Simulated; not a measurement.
# Zn6Ba3La2, PBE: a self-consistent calculation at fixed positions

Program: an electronic-structure code (development build), plane waves with its own PAW datasets. The cell is a known structure type with other elements put in, then strained and with its atoms displaced. It was generated, and needn't be a real material.

## Input

Lengths are in Å, energies in eV and positions fractional. Keys for the starting density, mixing and convergence are left out.

```yaml
crystal:
  lattice:
    - [8.40765, -0.105647, -0.030938]
    - [-4.295318, 7.301435, 0.040015]
    - [-0.016654, 0.015257, 4.543601]
  atoms:
    - { symbol: Zn, position: [0.182568, 0.009312, 0.97686] }
    - { symbol: Zn, position: [0.828068, 0.814035, 0.980793] }
    - { symbol: Zn, position: [0.006483, 0.188498, 0.997282] }
    - { symbol: Ba, position: [0.354926, 0.978623, 0.516361] }
    - { symbol: Ba, position: [0.624966, 0.627685, 0.454448] }
    - { symbol: Ba, position: [0.997107, 0.381233, 0.523583] }
    - { symbol: La, position: [0.346214, 0.675908, 0.999428] }
    - { symbol: La, position: [0.670773, 0.339099, 0.007745] }
    - { symbol: Zn, position: [0.709185, 0.997509, 0.483092] }
    - { symbol: Zn, position: [0.276842, 0.284987, 0.490629] }
    - { symbol: Zn, position: [0.99591, 0.710507, 0.481155] }
kpoints:
  mp_grid: { grid: [3, 3, 4], shift: [0.5, 0.0, 0.0] }
magnetization:
  spin_polarized: false
scf:
  occupations: { method: fermi_dirac }
  lower_state_search: "off"
hamiltonian:
  pseudopotentials: { kind: paw }
  xc: pbe
basis:
  ecutwfc: 420
```

## Result

- Free energy: -50257.4316 eV per cell, -4568.8574 eV per atom (its zero depends on the PAW datasets)
- Energy extrapolated to zero smearing: -50257.3068 eV per cell
- Valence electrons: 124
- k-points at the start of the run: 19
- Spin: not polarised

Electrons near each atom are the smooth valence density's integral over a sphere (radii in Å: Zn 1.40, Ba 1.40, La 1.40). The spheres may overlap, only waves up to 11 Å⁻¹ are summed, and the values aren't ionic charges.

| Atom | Electrons |
|---|---|
| Zn 1 | 11.33 |
| Zn 2 | 11.30 |
| Zn 3 | 11.26 |
| Ba 4 | 7.66 |
| Ba 5 | 7.64 |
| Ba 6 | 7.63 |
| La 7 | 8.26 |
| La 8 | 8.22 |
| Zn 9 | 11.19 |
| Zn 10 | 11.17 |
| Zn 11 | 11.29 |

Long-wave Fourier components of the smooth valence density, as its integral over the cell times exp(-iG·r), in electrons:

| h k l | d, Å | Re | Im |
|---|---|---|---|
| 1 -1 0 | 7.352 | 14.5 | -0.28 |
| 0 1 0 | 7.247 | 13.4 | 1.22 |
| 1 0 0 | 7.193 | 15.5 | -0.74 |
| 0 0 1 | 4.543 | -4.33 | -0.52 |
| 1 -2 0 | 4.235 | -7.59 | 0.45 |
| 2 -1 0 | 4.203 | -4.48 | -2.64 |
| 1 1 0 | 4.144 | -8.34 | -3.33 |
| 1 -1 -1 | 3.882 | 8.88 | -0.39 |
| 0 1 1 | 3.861 | 9.13 | 1.18 |
| 1 -1 1 | 3.848 | 10.3 | -1.22 |
| 1 0 -1 | 3.846 | 5.68 | -1.95 |
| 0 1 -1 | 3.838 | 7.26 | -3.56 |
| 1 0 1 | 3.836 | 10.4 | 2.12 |
| 2 -2 0 | 3.676 | -10.1 | -1.36 |

This state isn't known to be the ground state.
